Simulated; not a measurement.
# Si4Ta4Rh4, PBE: a self-consistent calculation at fixed positions

Program: an electronic-structure code (development build), plane waves with its own PAW datasets. The cell matches entry 1522285 of the Crystallography Open Database, at 0.991 times its volume per atom.

## Input

Lengths are in Å, energies in eV and positions fractional. Keys for the starting density, mixing and convergence are left out.

```yaml
crystal:
  lattice:
    - [6.346752, 0.0, 0.0]
    - [0.0, 3.73567, 0.0]
    - [0.0, 0.0, 7.275934]
  atoms:
    - { symbol: Si, position: [0.7788, 0.25, 0.6345] }
    - { symbol: Si, position: [0.7212, 0.75, 0.1345] }
    - { symbol: Si, position: [0.2788, 0.25, 0.8655] }
    - { symbol: Si, position: [0.2212, 0.75, 0.3655] }
    - { symbol: Ta, position: [0.0263, 0.25, 0.1728] }
    - { symbol: Ta, position: [0.4737, 0.75, 0.6728] }
    - { symbol: Ta, position: [0.5263, 0.25, 0.3272] }
    - { symbol: Ta, position: [0.9737, 0.75, 0.8272] }
    - { symbol: Rh, position: [0.1473, 0.25, 0.5659] }
    - { symbol: Rh, position: [0.3527, 0.75, 0.0659] }
    - { symbol: Rh, position: [0.6473, 0.25, 0.9341] }
    - { symbol: Rh, position: [0.8527, 0.75, 0.4341] }
kpoints:
  mp_grid: { grid: [3, 5, 3], shift: [0.5, 0.5, 0.0] }
magnetization:
  spin_polarized: false
scf:
  occupations: { method: fermi_dirac }
  lower_state_search: "off"
hamiltonian:
  pseudopotentials: { kind: paw }
  xc: pbe
basis:
  ecutwfc: 420
```

## Result

- Free energy: -67893.5036 eV per cell, -5657.7920 eV per atom (its zero depends on the PAW datasets)
- Energy extrapolated to zero smearing: -67893.4413 eV per cell
- Valence electrons: 136
- k-points at the start of the run: 12
- Spin: not polarised

Electrons near each atom are the smooth valence density's integral over a sphere (radii in Å: Si 1.40, Ta 1.40, Rh 1.40). The spheres may overlap, only waves up to 11 Å⁻¹ are summed, and the values aren't ionic charges.

| Atom | Electrons |
|---|---|
| Si 1 | 4.23 |
| Si 2 | 4.23 |
| Si 3 | 4.23 |
| Si 4 | 4.23 |
| Ta 5 | 11.21 |
| Ta 6 | 11.21 |
| Ta 7 | 11.21 |
| Ta 8 | 11.21 |
| Rh 9 | 16.77 |
| Rh 10 | 16.77 |
| Rh 11 | 16.77 |
| Rh 12 | 16.77 |

Long-wave Fourier components of the smooth valence density, as its integral over the cell times exp(-iG·r), in electrons:

| h k l | d, Å | Re | Im |
|---|---|---|---|
| 1 0 1 | 4.783 | -14.2 | 0.00 |
| 1 0 -1 | 4.783 | -14.2 | 0.00 |
| 0 0 2 | 3.638 | 14.5 | 0.00 |
| 0 1 1 | 3.323 | -2.89 | 0.00 |
| 0 1 -1 | 3.323 | 2.89 | 0.00 |
| 2 0 0 | 3.173 | 9.12 | 0.00 |
| 1 0 2 | 3.156 | -25.1 | 0.00 |
| 1 0 -2 | 3.156 | 25.1 | 0.00 |
| 1 1 1 | 2.944 | 26.2 | 0.00 |
| 1 1 -1 | 2.944 | 26.2 | 0.00 |
| 1 -1 1 | 2.944 | -26.2 | 0.00 |
| 1 -1 -1 | 2.944 | -26.2 | 0.00 |
| 2 0 1 | 2.909 | 7.84 | 0.00 |
| 2 0 -1 | 2.909 | -7.84 | 0.00 |

This state isn't known to be the ground state.
